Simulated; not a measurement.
# SiK2Br5, r2SCAN: a self-consistent calculation at fixed positions

Program: an electronic-structure code (development build), plane waves with its own PAW datasets. The cell is a crystal's, with a point defect. It was generated, and needn't be a real material.

## Input

Lengths are in Å, energies in eV and positions fractional. Keys for the starting density, mixing and convergence are left out.

```yaml
crystal:
  lattice:
    - [0.026334, 5.13206, 5.205887]
    - [5.207475, 0.016596, 5.215625]
    - [5.223638, 5.157961, 0.000432]
  atoms:
    - { symbol: Si, position: [0.968503, 0.002096, 0.02515] }
    - { symbol: K, position: [0.2073, 0.250931, 0.268284] }
    - { symbol: K, position: [0.767431, 0.703937, 0.779503] }
    - { symbol: Br, position: [0.258141, 0.766687, 0.279119] }
    - { symbol: Br, position: [0.218164, 0.766051, 0.731089] }
    - { symbol: Br, position: [0.77849, 0.214498, 0.776295] }
    - { symbol: Br, position: [0.228994, 0.247476, 0.788625] }
    - { symbol: Br, position: [0.726651, 0.826751, 0.183222] }
kpoints:
  mp_grid: { grid: [3, 3, 3], shift: [0.0, 0.0, 0.5] }
magnetization:
  spin_polarized: false
scf:
  occupations: { method: fermi_dirac }
  lower_state_search: "off"
hamiltonian:
  pseudopotentials: { kind: paw }
  xc: r2scan
total_charge: -1
basis:
  ecutwfc: 500
```

## Result

- Free energy: -17692.7767 eV per cell, -2211.5971 eV per atom (its zero depends on the PAW datasets)
- Energy extrapolated to zero smearing: -17692.7753 eV per cell
- Valence electrons: 58
- k-points at the start of the run: 14
- Spin: not polarised

Electrons near each atom are the smooth valence density's integral over a sphere (radii in Å: Si 1.40, K 1.40, Br 1.40). The spheres may overlap, only waves up to 11 Å⁻¹ are summed, and the values aren't ionic charges.

| Atom | Electrons |
|---|---|
| Si 1 | 3.41 |
| K 2 | 7.80 |
| K 3 | 7.80 |
| Br 4 | 6.14 |
| Br 5 | 6.12 |
| Br 6 | 6.29 |
| Br 7 | 6.17 |
| Br 8 | 6.31 |

Long-wave Fourier components of the smooth valence density, as its integral over the cell times exp(-iG·r), in electrons:

| h k l | d, Å | Re | Im |
|---|---|---|---|
| 1 1 1 | 6.001 | -1.84 | 5.63 |
| 0 0 1 | 6.001 | 6.18 | 5.55 |
| 0 1 0 | 5.976 | 5.79 | 4.82 |
| 1 0 0 | 5.961 | 7.28 | -5.18 |
| 1 1 0 | 5.210 | -5.52 | -1.76 |
| 0 1 1 | 5.202 | 4.32 | -3.29 |
| 1 0 1 | 5.137 | -6.43 | 7.91 |
| 1 2 1 | 3.685 | 8.95 | 2.49 |
| 1 0 -1 | 3.678 | 9.17 | 3.01 |
| 1 1 2 | 3.670 | 9.26 | 1.09 |
| 0 1 -1 | 3.661 | 2.62 | 3.08 |
| 2 1 1 | 3.655 | 1.14 | 5.21 |
| 1 -1 0 | 3.640 | 8.34 | 2.58 |
| 1 2 2 | 3.142 | -1.29 | -2.80 |

This state isn't known to be the ground state.
